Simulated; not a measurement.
# O6NdNbBa2, PBE: a self-consistent calculation at fixed positions

Program: an electronic-structure code (development build), plane waves with its own PAW datasets. The cell is strained, with displaced atoms. It was generated, and needn't be a real material.

## Input

Lengths are in Å, energies in eV and positions fractional. Keys for the starting density, mixing and convergence are left out.

```yaml
crystal:
  lattice:
    - [2.993939, 3.050966, 4.126789]
    - [2.94424, -2.977449, 4.110007]
    - [3.026594, 3.027425, -4.119283]
  atoms:
    - { symbol: O, position: [0.283667, 0.946873, 0.201959] }
    - { symbol: O, position: [0.247632, 0.519812, 0.801979] }
    - { symbol: O, position: [0.699593, 0.058409, 0.814261] }
    - { symbol: O, position: [0.770895, 0.491282, 0.195995] }
    - { symbol: Nd, position: [0.992415, 0.510848, 0.507634] }
    - { symbol: O, position: [0.270116, 0.548045, 0.279967] }
    - { symbol: O, position: [0.734218, 0.470442, 0.740171] }
    - { symbol: Nb, position: [0.495423, 0.510835, 0.012079] }
    - { symbol: Ba, position: [0.746593, 0.997166, 0.248255] }
    - { symbol: Ba, position: [0.240289, 0.004422, 0.748045] }
kpoints:
  mp_grid: { grid: [4, 4, 4], shift: [0.0, 0.0, 0.5] }
magnetization:
  spin_polarized: false
scf:
  occupations: { method: cold, width: 0.0329 }
  lower_state_search: "off"
hamiltonian:
  pseudopotentials: { kind: paw }
  xc: pbe
basis:
  ecutwfc: 420
```

## Result

- Free energy: -27199.2853 eV per cell, -2719.9285 eV per atom (its zero depends on the PAW datasets)
- Energy extrapolated to zero smearing: -27199.2848 eV per cell
- Valence electrons: 83
- k-points at the start of the run: 32
- Spin: not polarised

Electrons near each atom are the smooth valence density's integral over a sphere (radii in Å: O 0.95, Nd 1.40, Nb 1.40, Ba 1.40). The spheres may overlap, only waves up to 11 Å⁻¹ are summed, and the values aren't ionic charges.

| Atom | Electrons |
|---|---|
| O 1 | 5.79 |
| O 2 | 5.72 |
| O 3 | 5.76 |
| O 4 | 5.73 |
| Nd 5 | 11.81 |
| O 6 | 5.78 |
| O 7 | 5.76 |
| Nb 8 | 12.71 |
| Ba 9 | 7.39 |
| Ba 10 | 7.40 |

Long-wave Fourier components of the smooth valence density, as its integral over the cell times exp(-iG·r), in electrons:

| h k l | d, Å | Re | Im |
|---|---|---|---|
| 1 0 0 | 4.880 | -2.62 | 0.04 |
| 0 1 -1 | 4.853 | -3.79 | -0.17 |
| 0 0 1 | 4.849 | 5.59 | -0.30 |
| 1 1 0 | 4.823 | 4.49 | -0.43 |
| 1 0 1 | 4.277 | -17.7 | 1.27 |
| 0 1 0 | 4.207 | -17.9 | 1.97 |
| 1 1 -1 | 4.123 | 16.8 | 0.28 |
| 1 -1 1 | 3.014 | 11.5 | 0.82 |
| 1 1 1 | 2.985 | 11.1 | -1.11 |
| 2 1 0 | 2.969 | -11.7 | -3.48 |
| 0 1 -2 | 2.968 | -11.7 | -1.02 |
| 1 0 -1 | 2.956 | -11.6 | 0.24 |
| 1 2 -1 | 2.933 | -11.3 | 1.62 |
| 2 0 1 | 2.575 | 3.16 | -0.34 |

This state isn't known to be the ground state.
